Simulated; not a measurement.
# CoSe4SnCu2, PBE: a self-consistent calculation at fixed positions

Program: an electronic-structure code (development build), plane waves with its own PAW datasets. The cell is strained, with displaced atoms. It was generated, and needn't be a real material.

## Input

Lengths are in Å, energies in eV and positions fractional. Keys for the starting density, mixing and convergence are left out.

```yaml
crystal:
  lattice:
    - [-0.010828, 5.547788, -0.009819]
    - [5.621758, -0.010828, 0.001149]
    - [2.804318, 2.778281, -5.564618]
  atoms:
    - { symbol: Co, position: [0.027681, 0.026898, 0.024848] }
    - { symbol: Se, position: [0.375313, 0.414592, 0.719988] }
    - { symbol: Se, position: [0.568169, 0.045332, 0.343394] }
    - { symbol: Se, position: [0.829978, 0.889938, 0.764334] }
    - { symbol: Se, position: [0.09965, 0.634672, 0.287404] }
    - { symbol: Sn, position: [0.514621, 0.475067, 0.992675] }
    - { symbol: Cu, position: [0.73443, 0.230465, 0.497575] }
    - { symbol: Cu, position: [0.243552, 0.761604, 0.557417] }
kpoints:
  mp_grid: { grid: [4, 4, 3], shift: [0.0, 0.0, 0.5] }
magnetization:
  spin_polarized: false
scf:
  occupations: { method: fermi_dirac }
  lower_state_search: "off"
hamiltonian:
  pseudopotentials: { kind: paw }
  xc: pbe
basis:
  ecutwfc: 420
```

## Result

- Free energy: -46275.3863 eV per cell, -5784.4233 eV per atom (its zero depends on the PAW datasets)
- Energy extrapolated to zero smearing: -46275.2470 eV per cell
- Valence electrons: 133
- k-points at the start of the run: 26
- Spin: not polarised

Electrons near each atom are the smooth valence density's integral over a sphere (radii in Å: Co 1.39, Se 1.40, Sn 1.40, Cu 1.40). The spheres may overlap, only waves up to 11 Å⁻¹ are summed, and the values aren't ionic charges.

| Atom | Electrons |
|---|---|
| Co 1 | 16.33 |
| Se 2 | 15.41 |
| Se 3 | 15.63 |
| Se 4 | 15.21 |
| Se 5 | 15.02 |
| Sn 6 | 12.36 |
| Cu 7 | 18.84 |
| Cu 8 | 19.40 |

Long-wave Fourier components of the smooth valence density, as its integral over the cell times exp(-iG·r), in electrons:

| h k l | d, Å | Re | Im |
|---|---|---|---|
| 0 0 1 | 5.560 | -19.4 | 6.37 |
| 0 1 0 | 5.018 | 10.1 | 4.00 |
| 0 1 1 | 5.016 | -3.14 | -6.88 |
| 1 0 1 | 4.971 | 11.7 | -6.92 |
| 1 0 0 | 4.957 | -1.58 | -1.66 |
| 1 -1 0 | 3.956 | -9.30 | 2.84 |
| 1 1 1 | 3.941 | -8.91 | -2.05 |
| 1 -1 1 | 3.228 | 50.6 | 33.5 |
| 1 -1 -1 | 3.219 | 65.0 | -36.2 |
| 1 1 2 | 3.219 | 38.1 | -57.1 |
| 1 1 0 | 3.212 | 41.3 | 39.8 |
| 0 1 -1 | 3.095 | 1.49 | 3.56 |
| 0 1 2 | 3.094 | 14.7 | -8.58 |
| 1 0 2 | 3.087 | -16.1 | -2.47 |

This state isn't known to be the ground state.
